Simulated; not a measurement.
# Sb6Er3, PBE: a self-consistent calculation at fixed positions

Program: an electronic-structure code (development build), plane waves with its own PAW datasets. The cell is a slab in vacuum. It was generated, and needn't be a real material.

## Input

Lengths are in Å, energies in eV and positions fractional. Keys for the starting density, mixing and convergence are left out.

```yaml
crystal:
  lattice:
    - [4.586986, 0.0, 0.0]
    - [0.146513, 3.669146, 0.0]
    - [0.0, 0.0, 24.613613]
  atoms:
    - { symbol: Sb, position: [0.578941, 0.514573, 0.085008] }
    - { symbol: Sb, position: [0.056279, 0.614149, 0.261132] }
    - { symbol: Sb, position: [0.544007, 0.667649, 0.433078] }
    - { symbol: Sb, position: [0.055766, 0.555776, 0.146695] }
    - { symbol: Sb, position: [0.549387, 0.626933, 0.315697] }
    - { symbol: Sb, position: [0.02923, 0.69373, 0.489683] }
    - { symbol: Er, position: [0.084669, 0.009037, 0.028014] }
    - { symbol: Er, position: [0.566218, 0.06747, 0.205125] }
    - { symbol: Er, position: [0.036674, 0.156978, 0.373868] }
kpoints:
  mp_grid: { grid: [4, 5, 1], shift: [0.0, 0.0, 0.0] }
magnetization:
  spin_polarized: false
scf:
  occupations: { method: fermi_dirac }
  lower_state_search: "off"
hamiltonian:
  pseudopotentials: { kind: paw }
  xc: pbe
basis:
  ecutwfc: 420
```

## Result

- Free energy: -75165.7638 eV per cell, -8351.7515 eV per atom (its zero depends on the PAW datasets)
- Energy extrapolated to zero smearing: -75164.9831 eV per cell
- Valence electrons: 156
- k-points at the start of the run: 11
- Spin: not polarised

Electrons near each atom are the smooth valence density's integral over a sphere (radii in Å: Sb 1.40, Er 1.40). The spheres may overlap, only waves up to 11 Å⁻¹ are summed, and the values aren't ionic charges.

| Atom | Electrons |
|---|---|
| Sb 1 | 13.25 |
| Sb 2 | 13.38 |
| Sb 3 | 13.28 |
| Sb 4 | 13.30 |
| Sb 5 | 13.37 |
| Sb 6 | 13.13 |
| Er 7 | 19.99 |
| Er 8 | 20.09 |
| Er 9 | 20.08 |

Long-wave Fourier components of the smooth valence density, as its integral over the cell times exp(-iG·r), in electrons:

| h k l | d, Å | Re | Im |
|---|---|---|---|
| 0 0 1 | 24.614 | -1.41 | -95.1 |
| 0 0 2 | 12.307 | 4.58 | 1.18 |
| 0 0 3 | 8.204 | 2.05 | -27.6 |
| 0 0 4 | 6.153 | 8.14 | -0.20 |
| 0 0 5 | 4.923 | 10.4 | -17.1 |
| 1 0 0 | 4.583 | 17.2 | -3.74 |
| 1 0 1 | 4.506 | 1.05 | -3.36 |
| 1 0 -1 | 4.506 | -3.90 | -3.74 |
| 1 0 2 | 4.295 | 21.9 | -3.27 |
| 1 0 -2 | 4.295 | 18.6 | -14.8 |
| 0 0 6 | 4.102 | 8.02 | -19.3 |
| 1 0 3 | 4.001 | 9.20 | -17.5 |
| 1 0 -3 | 4.001 | 14.7 | 0.26 |
| 1 0 4 | 3.676 | 0.31 | -15.7 |

This state isn't known to be the ground state.
